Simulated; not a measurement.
# Co2As2Li2, BLYP: a self-consistent calculation at fixed positions

Program: an electronic-structure code (development build), plane waves with its own PAW datasets. The cell is a known structure type with other elements put in, at an estimated volume. It was generated, and needn't be a real material.

## Input

Lengths are in Å, energies in eV and positions fractional. Keys for the starting density, mixing and convergence are left out.

```yaml
crystal:
  lattice:
    - [1.71987909, 2.97891672, 0.0]
    - [-1.71987909, 2.97891672, 0.0]
    - [0.0, 0.0, 10.08025068]
  atoms:
    - { symbol: Co, position: [0.0, 0.0, 0.35787], spin: 3.0 }
    - { symbol: Co, position: [0.0, 0.0, 0.85787], spin: 3.0 }
    - { symbol: As, position: [0.33333, 0.33334, 0.4737] }
    - { symbol: As, position: [0.66667, 0.66666, 0.9737] }
    - { symbol: Li, position: [0.66667, 0.66666, 0.6437] }
    - { symbol: Li, position: [0.33333, 0.33334, 0.1437] }
kpoints:
  mp_grid: { grid: [6, 6, 2], shift: [0.0, 0.0, 0.0] }
magnetization:
  spin_polarized: true
scf:
  occupations: { method: cold, width: 0.0106 }
hamiltonian:
  pseudopotentials: { kind: paw }
  xc: blyp
basis:
  ecutwfc: 420
```

## Result

- Free energy: -20412.3038 eV per cell, -3402.0506 eV per atom (its zero depends on the PAW datasets)
- Energy extrapolated to zero smearing: -20412.3037 eV per cell
- Valence electrons: 70
- k-points at the start of the run: 14
- Spin: collinear
- Total spin moment of the cell: about 0.4 μB

Electrons near each atom are the smooth valence density's integral over a sphere (radii in Å: Co 1.39, As 1.40, Li 1.40). The spheres may overlap, only waves up to 11 Å⁻¹ are summed, and the values aren't ionic charges. The spin moments are the program's own, from other spheres that don't overlap.

| Atom | Electrons | Spin moment, μB |
|---|---|---|
| Co 1 | 16.69 | 0.17 |
| Co 2 | 16.69 | 0.17 |
| As 3 | 14.32 | 0.00 |
| As 4 | 14.32 | 0.00 |
| Li 5 | 2.65 | 0.00 |
| Li 6 | 2.65 | 0.00 |

Long-wave Fourier components of the smooth valence density, as its integral over the cell times exp(-iG·r), in electrons:

| h k l | d, Å | Re | Im |
|---|---|---|---|
| 0 0 2 | 5.040 | 16.7 | 33.3 |
| 0 1 0 | 2.979 | 13.3 | 0.00 |
| 1 1 0 | 2.979 | 13.3 | 0.00 |
| 1 0 0 | 2.979 | 13.3 | 0.00 |
| 0 1 1 | 2.857 | -5.17 | 14.8 |
| 0 1 -1 | 2.857 | 5.17 | 14.8 |
| 1 1 1 | 2.857 | 5.17 | -14.8 |
| 1 1 -1 | 2.857 | -5.17 | -14.8 |
| 1 0 1 | 2.857 | -5.17 | 14.8 |
| 1 0 -1 | 2.857 | 5.17 | 14.8 |
| 0 1 2 | 2.564 | -12.9 | 21.3 |
| 0 1 -2 | 2.564 | -12.9 | -21.3 |
| 1 0 2 | 2.564 | -12.9 | 21.3 |
| 1 0 -2 | 2.564 | -12.9 | -21.3 |

This state isn't known to be the ground state.
